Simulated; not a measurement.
# GeCu, PBEsol: a self-consistent calculation at fixed positions

Program: an electronic-structure code (development build), plane waves with its own PAW datasets. The system is an isolated atom, molecule or cluster in a periodic box.

## Input

Lengths are in Å, energies in eV and positions fractional. Keys for the starting density, mixing and convergence are left out.

```yaml
crystal:
  lattice:
    - [8.325378, 0.0, 0.0]
    - [0.0, 10.63457, 0.0]
    - [0.0, 0.0, 9.79228]
  atoms:
    - { symbol: Ge, position: [0.475760745, 0.645306722, 0.392745761], spin: 2.0 }
    - { symbol: Cu, position: [0.524239255, 0.354693278, 0.607254239], spin: 1.0 }
kpoints:
  mp_grid: { grid: [1, 1, 1], shift: [0.0, 0.0, 0.0] }
magnetization:
  spin_polarized: true
scf:
  occupations: { method: fermi_dirac }
hamiltonian:
  pseudopotentials: { kind: paw }
  xc: pbesol
basis:
  ecutwfc: 420
```

## Result

- Free energy: -10834.7787 eV per cell, -5417.3894 eV per atom (its zero depends on the PAW datasets)
- Energy extrapolated to zero smearing: -10834.6733 eV per cell
- Valence electrons: 33
- k-points at the start of the run: 1
- Spin: collinear
- Total spin moment of the cell: about 1.2 μB

Electrons near each atom are the smooth valence density's integral over a sphere (radii in Å: Ge 1.40, Cu 1.40). The spheres may overlap, only waves up to 11 Å⁻¹ are summed, and the values aren't ionic charges. The spin moments are the program's own, from other spheres that don't overlap.

| Atom | Electrons | Spin moment, μB |
|---|---|---|
| Ge 1 | 12.30 | 1.15 |
| Cu 2 | 17.92 | -0.34 |

Long-wave Fourier components of the smooth valence density, as its integral over the cell times exp(-iG·r), in electrons:

| h k l | d, Å | Re | Im |
|---|---|---|---|
| 0 1 0 | 10.635 | -19.6 | -4.11 |
| 0 0 1 | 9.792 | -24.8 | 3.24 |
| 1 0 0 | 8.325 | -31.0 | 0.79 |
| 0 1 1 | 7.204 | 29.9 | 1.23 |
| 0 1 -1 | 7.204 | -0.35 | 5.27 |
| 1 1 0 | 6.556 | 22.1 | 3.59 |
| 1 -1 0 | 6.556 | 14.8 | -4.57 |
| 1 0 1 | 6.343 | 20.5 | -3.83 |
| 1 0 -1 | 6.343 | 26.3 | 2.59 |
| 1 1 1 | 5.447 | -29.3 | -0.45 |
| 1 1 -1 | 5.447 | -4.09 | -5.20 |
| 1 -1 1 | 5.447 | 4.81 | 5.20 |
| 1 -1 -1 | 5.447 | -27.2 | 1.98 |
| 0 2 0 | 5.317 | -7.27 | 5.12 |

This state isn't known to be the ground state.
